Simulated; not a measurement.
# Tb7Rb8O16, PBE: a self-consistent calculation at fixed positions

Program: an electronic-structure code (development build), plane waves with its own PAW datasets. The cell is a crystal's, with a point defect. It was generated, and needn't be a real material.

## Input

Lengths are in Å, energies in eV and positions fractional. Keys for the starting density, mixing and convergence are left out.

```yaml
crystal:
  lattice:
    - [11.398966, 6.545651, -0.025714]
    - [-3.796582, 6.540328, -0.00318]
    - [-0.010632, -2.189459, 6.631468]
  atoms:
    - { symbol: Tb, position: [0.129502, 0.379918, 0.493163] }
    - { symbol: Tb, position: [0.128828, 0.865243, 0.490462] }
    - { symbol: Tb, position: [0.380382, 0.131457, 0.50196] }
    - { symbol: Tb, position: [0.375034, 0.622323, 0.49894] }
    - { symbol: Tb, position: [0.627271, 0.377486, 0.496341] }
    - { symbol: Tb, position: [0.872671, 0.132373, 0.50125] }
    - { symbol: Tb, position: [0.875321, 0.62633, 0.505613] }
    - { symbol: Rb, position: [0.001088, 0.998313, 0.996283] }
    - { symbol: Rb, position: [0.002672, 0.492027, 0.990398] }
    - { symbol: Rb, position: [0.253916, 0.233483, 0.998164] }
    - { symbol: Rb, position: [0.249711, 0.761039, 0.998364] }
    - { symbol: Rb, position: [0.494151, 0.99562, 0.982657] }
    - { symbol: Rb, position: [0.494789, 0.500397, 0.997824] }
    - { symbol: Rb, position: [0.748445, 0.254355, 0.011667] }
    - { symbol: Rb, position: [0.74615, 0.749699, 0.993245] }
    - { symbol: O, position: [0.054854, 0.165528, 0.662469] }
    - { symbol: O, position: [0.05896, 0.658794, 0.660985] }
    - { symbol: O, position: [0.318739, 0.407185, 0.674777] }
    - { symbol: O, position: [0.303451, 0.913279, 0.674852] }
    - { symbol: O, position: [0.559981, 0.161394, 0.647869] }
    - { symbol: O, position: [0.557244, 0.660324, 0.669234] }
    - { symbol: O, position: [0.8051, 0.402265, 0.660587] }
    - { symbol: O, position: [0.799576, 0.910124, 0.652647] }
    - { symbol: O, position: [0.19815, 0.088306, 0.358228] }
    - { symbol: O, position: [0.196431, 0.593764, 0.335582] }
    - { symbol: O, position: [0.446025, 0.332769, 0.331719] }
    - { symbol: O, position: [0.439522, 0.839049, 0.344959] }
    - { symbol: O, position: [0.694617, 0.080224, 0.332046] }
    - { symbol: O, position: [0.69143, 0.579814, 0.345879] }
    - { symbol: O, position: [0.943366, 0.335314, 0.346324] }
    - { symbol: O, position: [0.950868, 0.836544, 0.346627] }
kpoints:
  mp_grid: { grid: [2, 3, 3], shift: [0.0, 0.5, 0.5] }
magnetization:
  spin_polarized: false
scf:
  occupations: { method: fermi_dirac }
  lower_state_search: "off"
hamiltonian:
  pseudopotentials: { kind: paw }
  xc: pbe
basis:
  ecutwfc: 420
```

## Result

- Free energy: -104813.2560 eV per cell, -3381.0728 eV per atom (its zero depends on the PAW datasets)
- Energy extrapolated to zero smearing: -104810.6221 eV per cell
- Valence electrons: 301
- k-points at the start of the run: 10
- Spin: not polarised

Electrons near each atom are the smooth valence density's integral over a sphere (radii in Å: Tb 1.40, Rb 1.40, O 0.95). The spheres may overlap, only waves up to 11 Å⁻¹ are summed, and the values aren't ionic charges.

| Atom | Electrons |
|---|---|
| Tb 1 | 16.76 |
| Tb 2 | 16.81 |
| Tb 3 | 16.79 |
| Tb 4 | 16.74 |
| Tb 5 | 16.77 |
| Tb 6 | 16.77 |
| Tb 7 | 16.74 |
| Rb 8 | 7.46 |
| Rb 9 | 7.47 |
| Rb 10 | 7.47 |
| Rb 11 | 7.47 |
| Rb 12 | 7.46 |
| Rb 13 | 7.47 |
| Rb 14 | 7.47 |
| Rb 15 | 7.46 |
| O 16 | 5.52 |
| O 17 | 5.56 |
| O 18 | 5.56 |
| O 19 | 5.54 |
| O 20 | 5.44 |
| O 21 | 5.45 |
| O 22 | 5.57 |
| O 23 | 5.44 |
| O 24 | 5.57 |
| O 25 | 5.58 |
| O 26 | 5.55 |
| O 27 | 5.46 |
| O 28 | 5.44 |
| O 29 | 5.46 |
| O 30 | 5.56 |
| O 31 | 5.54 |

Long-wave Fourier components of the smooth valence density, as its integral over the cell times exp(-iG·r), in electrons:

| h k l | d, Å | Re | Im |
|---|---|---|---|
| 1 0 0 | 12.960 | 10.5 | -13.5 |
| 0 1 0 | 7.271 | -12.8 | -12.3 |
| 0 0 1 | 6.628 | -108 | 1.08 |
| 1 -1 0 | 6.482 | -2.61 | -17.9 |
| 2 0 0 | 6.480 | -1.69 | 16.6 |
| 1 0 -1 | 6.346 | -10.8 | 10.7 |
| 1 1 0 | 6.209 | 17.4 | 0.34 |
| 0 1 -1 | 5.748 | 14.1 | 11.3 |
| 1 0 1 | 5.539 | -11.7 | 8.87 |
| 1 1 -1 | 5.472 | -17.1 | -0.10 |
| 2 0 -1 | 5.076 | 3.69 | -15.3 |
| 1 -1 1 | 5.062 | 1.62 | 16.2 |
| 2 -1 0 | 4.963 | 5.36 | 11.3 |
| 2 1 0 | 4.721 | -8.10 | 9.93 |

This state isn't known to be the ground state.
